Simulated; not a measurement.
# KSi5, a composed functional: a self-consistent calculation at fixed positions

Program: an electronic-structure code (development build), plane waves with its own PAW datasets. The cell is a crystal's, with a point defect. It was generated, and needn't be a real material.

## Input

Lengths are in Å, energies in eV and positions fractional. Keys for the starting density, mixing and convergence are left out.

```yaml
crystal:
  lattice:
    - [5.177481, -0.004633, -0.004464]
    - [-0.004633, 5.162871, -0.005725]
    - [-0.004464, -0.005725, 5.170425]
  atoms:
    - { symbol: K, position: [0.018744, 0.021153, 0.99686] }
    - { symbol: Si, position: [0.200383, 0.488724, 0.506953] }
    - { symbol: Si, position: [0.514622, 0.216593, 0.528995] }
    - { symbol: Si, position: [0.520932, 0.7953, 0.554027] }
    - { symbol: Si, position: [0.482299, 0.491952, 0.209237] }
    - { symbol: Si, position: [0.514687, 0.487847, 0.781925] }
kpoints:
  mp_grid: { grid: [4, 4, 4], shift: [0.0, 0.5, 0.5] }
magnetization:
  spin_polarized: false
scf:
  occupations: { method: fermi_dirac }
  lower_state_search: "off"
hamiltonian:
  pseudopotentials: { kind: paw }
  xc: { exchange: r2scan, correlation: pbesol }
basis:
  ecutwfc: 500
```

## Result

- Free energy: -4746.3482 eV per cell, -791.0580 eV per atom (its zero depends on the PAW datasets)
- Energy extrapolated to zero smearing: -4746.3103 eV per cell
- Valence electrons: 29
- k-points at the start of the run: 32
- Spin: not polarised

Electrons near each atom are the smooth valence density's integral over a sphere (radii in Å: K 1.40, Si 1.40). The spheres may overlap, only waves up to 11 Å⁻¹ are summed, and the values aren't ionic charges.

| Atom | Electrons |
|---|---|
| K 1 | 7.81 |
| Si 2 | 4.07 |
| Si 3 | 4.35 |
| Si 4 | 4.02 |
| Si 5 | 3.94 |
| Si 6 | 4.53 |

Long-wave Fourier components of the smooth valence density, as its integral over the cell times exp(-iG·r), in electrons:

| h k l | d, Å | Re | Im |
|---|---|---|---|
| 1 0 0 | 5.178 | -2.65 | -2.76 |
| 0 0 1 | 5.170 | 0.36 | 1.68 |
| 0 1 0 | 5.163 | 0.22 | -1.53 |
| 1 0 -1 | 3.662 | 8.09 | 1.36 |
| 1 -1 0 | 3.659 | 8.10 | 1.62 |
| 0 1 -1 | 3.657 | 6.25 | -0.81 |
| 1 0 1 | 3.655 | 7.50 | -0.23 |
| 1 1 0 | 3.653 | 7.52 | 0.55 |
| 0 1 1 | 3.649 | 5.90 | -0.36 |
| 1 -1 1 | 2.987 | 6.18 | -0.91 |
| 1 1 -1 | 2.987 | 5.86 | -2.29 |
| 1 -1 -1 | 2.986 | 6.07 | -0.93 |
| 1 1 1 | 2.979 | 6.50 | -2.32 |
| 2 0 0 | 2.589 | 6.27 | -1.62 |

This state isn't known to be the ground state.
